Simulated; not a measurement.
# Cl4Na2Ag2S2, PBEsol with spin-orbit coupling: a self-consistent calculation at fixed positions

Program: an electronic-structure code (development build), plane waves with its own PAW datasets. The cell is a known structure type with other elements put in, at an estimated volume. It was generated, and needn't be a real material.

## Input

Lengths are in Å, energies in eV and positions fractional. Keys for the starting density, mixing and convergence are left out.

```yaml
crystal:
  lattice:
    - [3.905899, 0.0, 0.0]
    - [1.95295, -6.743603, 0.0]
    - [0.0, 0.0, -8.679339]
  atoms:
    - { symbol: Cl, position: [0.34378, 0.31244, 0.43785] }
    - { symbol: Cl, position: [0.65622, 0.68756, 0.93785] }
    - { symbol: Cl, position: [0.65622, 0.68756, 0.56215] }
    - { symbol: Cl, position: [0.34378, 0.31244, 0.06215] }
    - { symbol: Na, position: [0.29152, 0.41696, 0.75] }
    - { symbol: Na, position: [0.70848, 0.58304, 0.25] }
    - { symbol: Ag, position: [0.0, 0.0, 0.5] }
    - { symbol: Ag, position: [0.0, 0.0, 0.0] }
    - { symbol: S, position: [0.91903, 0.16194, 0.75] }
    - { symbol: S, position: [0.08097, 0.83806, 0.25] }
kpoints:
  mp_grid: { grid: [5, 3, 2], shift: [0.5, 0.0, 0.0] }
magnetization:
  noncollinear: true
  spin_orbit: true
scf:
  occupations: { method: fermi_dirac }
hamiltonian:
  pseudopotentials: { kind: paw_fr }
  xc: pbesol
basis:
  ecutwfc: 420
```

## Result

- Free energy: -24018.1229 eV per cell, -2401.8123 eV per atom (its zero depends on the PAW datasets)
- Energy extrapolated to zero smearing: -24017.9826 eV per cell
- Valence electrons: 96
- k-points at the start of the run: 16
- Spin: spinor wavefunctions, with every site's spin moment under 0.01 μB

Electrons near each atom are the smooth valence density's integral over a sphere (radii in Å: Cl 1.28, Na 1.40, Ag 1.40, S 1.32). The spheres may overlap, only waves up to 11 Å⁻¹ are summed, and the values aren't ionic charges.

| Atom | Electrons |
|---|---|
| Cl 1 | 6.07 |
| Cl 2 | 6.07 |
| Cl 3 | 6.07 |
| Cl 4 | 6.07 |
| Na 5 | 8.34 |
| Na 6 | 8.34 |
| Ag 7 | 17.87 |
| Ag 8 | 17.87 |
| S 9 | 5.17 |
| S 10 | 5.17 |

Long-wave Fourier components of the smooth valence density, as its integral over the cell times exp(-iG·r), in electrons:

| h k l | d, Å | Re | Im |
|---|---|---|---|
| 0 1 0 | 6.744 | 16.2 | 0.00 |
| 0 1 1 | 5.325 | 7.76 | 0.00 |
| 0 1 -1 | 5.325 | -7.76 | 0.00 |
| 0 0 2 | 4.340 | 21.8 | 0.00 |
| 1 0 0 | 3.752 | 20.9 | 0.00 |
| 1 1 0 | 3.752 | 20.9 | 0.00 |
| 0 1 2 | 3.649 | 32.2 | 0.00 |
| 0 1 -2 | 3.649 | 32.2 | 0.00 |
| 1 0 1 | 3.444 | 5.20 | 0.00 |
| 1 0 -1 | 3.444 | -5.20 | 0.00 |
| 1 1 1 | 3.444 | -5.20 | 0.00 |
| 1 1 -1 | 3.444 | 5.20 | 0.00 |
| 0 2 0 | 3.372 | 19.7 | 0.00 |
| 0 2 1 | 3.143 | -2.89 | 0.00 |

This state isn't known to be the ground state.
